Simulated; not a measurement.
# Co2Si2Gd2, r2SCAN: a self-consistent calculation at fixed positions

Program: an electronic-structure code (development build), plane waves with its own PAW datasets. The cell is a known structure type with other elements put in, at an estimated volume. It was generated, and needn't be a real material.

## Input

Lengths are in Å, energies in eV and positions fractional. Keys for the starting density, mixing and convergence are left out.

```yaml
crystal:
  lattice:
    - [4.118875, 0.0, 0.0]
    - [0.0, 4.118875, 0.0]
    - [0.0, 0.0, 6.500577]
  atoms:
    - { symbol: Co, position: [0.75, 0.25, 0.0], spin: 3.0 }
    - { symbol: Co, position: [0.25, 0.75, 0.0], spin: 3.0 }
    - { symbol: Si, position: [0.25, 0.25, 0.175] }
    - { symbol: Si, position: [0.75, 0.75, 0.825] }
    - { symbol: Gd, position: [0.25, 0.25, 0.679], spin: 7.0 }
    - { symbol: Gd, position: [0.75, 0.75, 0.321], spin: 7.0 }
kpoints:
  mp_grid: { grid: [5, 5, 3], shift: [0.0, 0.0, 0.5] }
magnetization:
  spin_polarized: true
scf:
  occupations: { method: fermi_dirac }
hamiltonian:
  pseudopotentials: { kind: paw }
  xc: r2scan
basis:
  ecutwfc: 500
```

## Result

- Free energy: -30237.7229 eV per cell, -5039.6205 eV per atom (its zero depends on the PAW datasets)
- Energy extrapolated to zero smearing: -30237.6596 eV per cell
- Valence electrons: 78
- k-points at the start of the run: 12
- Spin: collinear
- Total spin moment of the cell: about 16.8 μB

Electrons near each atom are the smooth valence density's integral over a sphere (radii in Å: Co 1.39, Si 1.40, Gd 1.40). The spheres may overlap, only waves up to 11 Å⁻¹ are summed, and the values aren't ionic charges. The spin moments are the program's own, from other spheres that don't overlap.

| Atom | Electrons | Spin moment, μB |
|---|---|---|
| Co 1 | 17.02 | 0.97 |
| Co 2 | 17.02 | 0.97 |
| Si 3 | 3.63 | -0.04 |
| Si 4 | 3.63 | -0.04 |
| Gd 5 | 15.74 | 7.14 |
| Gd 6 | 15.74 | 7.14 |

Long-wave Fourier components of the smooth valence density, as its integral over the cell times exp(-iG·r), in electrons:

| h k l | d, Å | Re | Im |
|---|---|---|---|
| 0 0 1 | 6.501 | 21.1 | 0.00 |
| 0 1 1 | 3.479 | 18.2 | 0.00 |
| 0 1 -1 | 3.479 | -18.2 | 0.00 |
| 1 0 1 | 3.479 | 18.2 | 0.00 |
| 1 0 -1 | 3.479 | -18.2 | 0.00 |
| 0 0 2 | 3.250 | 10.5 | 0.00 |
| 1 1 0 | 2.913 | 2.72 | 0.00 |
| 1 -1 0 | 2.913 | -2.72 | 0.00 |
| 1 1 1 | 2.658 | 31.0 | 0.00 |
| 1 1 -1 | 2.658 | 31.0 | 0.00 |
| 1 -1 1 | 2.658 | -31.0 | 0.00 |
| 1 -1 -1 | 2.658 | -31.0 | 0.00 |
| 0 1 2 | 2.551 | -14.7 | 0.00 |
| 0 1 -2 | 2.551 | 14.7 | 0.00 |

This state isn't known to be the ground state.
